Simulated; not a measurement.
# GaHGeCa, PBE: a self-consistent calculation at fixed positions

Program: an electronic-structure code (development build), plane waves with its own PAW datasets. The cell is strained, with displaced atoms. It was generated, and needn't be a real material.

## Input

Lengths are in Å, energies in eV and positions fractional. Keys for the starting density, mixing and convergence are left out.

```yaml
crystal:
  lattice:
    - [2.093969, 3.611689, -0.011145]
    - [-2.06092, 3.592608, -0.008894]
    - [-0.002602, -0.013378, 4.810751]
  atoms:
    - { symbol: Ga, position: [0.599637, 0.692768, 0.545685] }
    - { symbol: H, position: [0.71292, 0.656374, 0.868633] }
    - { symbol: Ge, position: [0.286151, 0.360441, 0.409307] }
    - { symbol: Ca, position: [0.011924, 0.01986, 0.042266] }
kpoints:
  mp_grid: { grid: [5, 5, 4], shift: [0.0, 0.0, 0.0] }
magnetization:
  spin_polarized: false
scf:
  occupations: { method: fermi_dirac }
  lower_state_search: "off"
hamiltonian:
  pseudopotentials: { kind: paw }
  xc: pbe
basis:
  ecutwfc: 420
```

## Result

- Free energy: -9912.0930 eV per cell, -2478.0232 eV per atom (its zero depends on the PAW datasets)
- Energy extrapolated to zero smearing: -9912.0897 eV per cell
- Valence electrons: 38
- k-points at the start of the run: 51
- Spin: not polarised

Electrons near each atom are the smooth valence density's integral over a sphere (radii in Å: Ga 1.40, H 0.66, Ge 1.40, Ca 1.40). The spheres may overlap, only waves up to 11 Å⁻¹ are summed, and the values aren't ionic charges.

| Atom | Electrons |
|---|---|
| Ga 1 | 12.36 |
| H 2 | 0.69 |
| Ge 3 | 13.17 |
| Ca 4 | 8.44 |

Long-wave Fourier components of the smooth valence density, as its integral over the cell times exp(-iG·r), in electrons:

| h k l | d, Å | Re | Im |
|---|---|---|---|
| 0 0 1 | 4.811 | -12.7 | -4.71 |
| 1 0 0 | 3.614 | -4.30 | -4.38 |
| 1 1 0 | 3.602 | -3.42 | -2.89 |
| 0 1 0 | 3.585 | -4.49 | 0.90 |
| 1 0 -1 | 2.894 | 20.9 | 5.28 |
| 1 1 -1 | 2.891 | 5.25 | -0.20 |
| 1 0 1 | 2.884 | 6.69 | 0.39 |
| 0 1 -1 | 2.877 | 19.9 | -2.83 |
| 1 1 1 | 2.876 | 18.4 | 1.24 |
| 0 1 1 | 2.872 | 6.06 | -1.43 |
| 0 0 2 | 2.405 | 14.0 | 1.55 |
| 2 1 0 | 2.087 | 16.5 | 6.29 |
| 1 -1 0 | 2.077 | 16.9 | 7.32 |
| 1 2 0 | 2.071 | 18.5 | -0.94 |

This state isn't known to be the ground state.
